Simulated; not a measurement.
# Ge2Lu2Pd2, r2SCAN: a self-consistent calculation at fixed positions

Program: an electronic-structure code (development build), plane waves with its own PAW datasets. The cell is a known structure type with other elements put in, at an estimated volume. It was generated, and needn't be a real material.

## Input

Lengths are in Å, energies in eV and positions fractional. Keys for the starting density, mixing and convergence are left out.

```yaml
crystal:
  lattice:
    - [4.302036, 0.0, 0.0]
    - [-2.151018, 3.725676, 0.0]
    - [0.0, 0.0, 6.991165]
  atoms:
    - { symbol: Ge, position: [0.3333, 0.6667, 0.2886] }
    - { symbol: Ge, position: [0.6666, 0.3333, 0.7886] }
    - { symbol: Lu, position: [0.0, 0.0, 0.9941] }
    - { symbol: Lu, position: [0.0, 0.0, 0.4941] }
    - { symbol: Pd, position: [0.3333, 0.6667, 0.7] }
    - { symbol: Pd, position: [0.6666, 0.3333, 0.2] }
kpoints:
  mp_grid: { grid: [5, 5, 3], shift: [0.0, 0.0, 0.5] }
magnetization:
  spin_polarized: false
scf:
  occupations: { method: fermi_dirac }
  lower_state_search: "off"
hamiltonian:
  pseudopotentials: { kind: paw }
  xc: r2scan
basis:
  ecutwfc: 500
```

## Result

- Free energy: -52070.3237 eV per cell, -8678.3873 eV per atom (its zero depends on the PAW datasets)
- Energy extrapolated to zero smearing: -52070.2543 eV per cell
- Valence electrons: 114
- k-points at the start of the run: 24
- Spin: not polarised

Electrons near each atom are the smooth valence density's integral over a sphere (radii in Å: Ge 1.40, Lu 1.40, Pd 1.40). The spheres may overlap, only waves up to 11 Å⁻¹ are summed, and the values aren't ionic charges.

| Atom | Electrons |
|---|---|
| Ge 1 | 13.22 |
| Ge 2 | 13.22 |
| Lu 3 | 22.89 |
| Lu 4 | 22.89 |
| Pd 5 | 17.53 |
| Pd 6 | 17.53 |

Long-wave Fourier components of the smooth valence density, as its integral over the cell times exp(-iG·r), in electrons:

| h k l | d, Å | Re | Im |
|---|---|---|---|
| 0 1 0 | 3.726 | 14.0 | 0.00 |
| 1 0 0 | 3.726 | 14.0 | -0.01 |
| 1 -1 0 | 3.726 | 14.0 | -0.01 |
| 0 0 2 | 3.496 | -2.49 | -2.69 |
| 0 1 1 | 3.288 | -3.43 | -11.0 |
| 0 1 -1 | 3.288 | 3.43 | -11.0 |
| 1 0 1 | 3.288 | 3.43 | 11.0 |
| 1 0 -1 | 3.288 | -3.43 | 11.0 |
| 1 -1 1 | 3.288 | -3.43 | -11.0 |
| 1 -1 -1 | 3.288 | 3.43 | -11.0 |
| 0 1 2 | 2.549 | 46.6 | 4.09 |
| 0 1 -2 | 2.549 | 46.6 | -4.09 |
| 1 0 2 | 2.549 | 46.6 | 4.09 |
| 1 0 -2 | 2.549 | 46.6 | -4.08 |

This state isn't known to be the ground state.
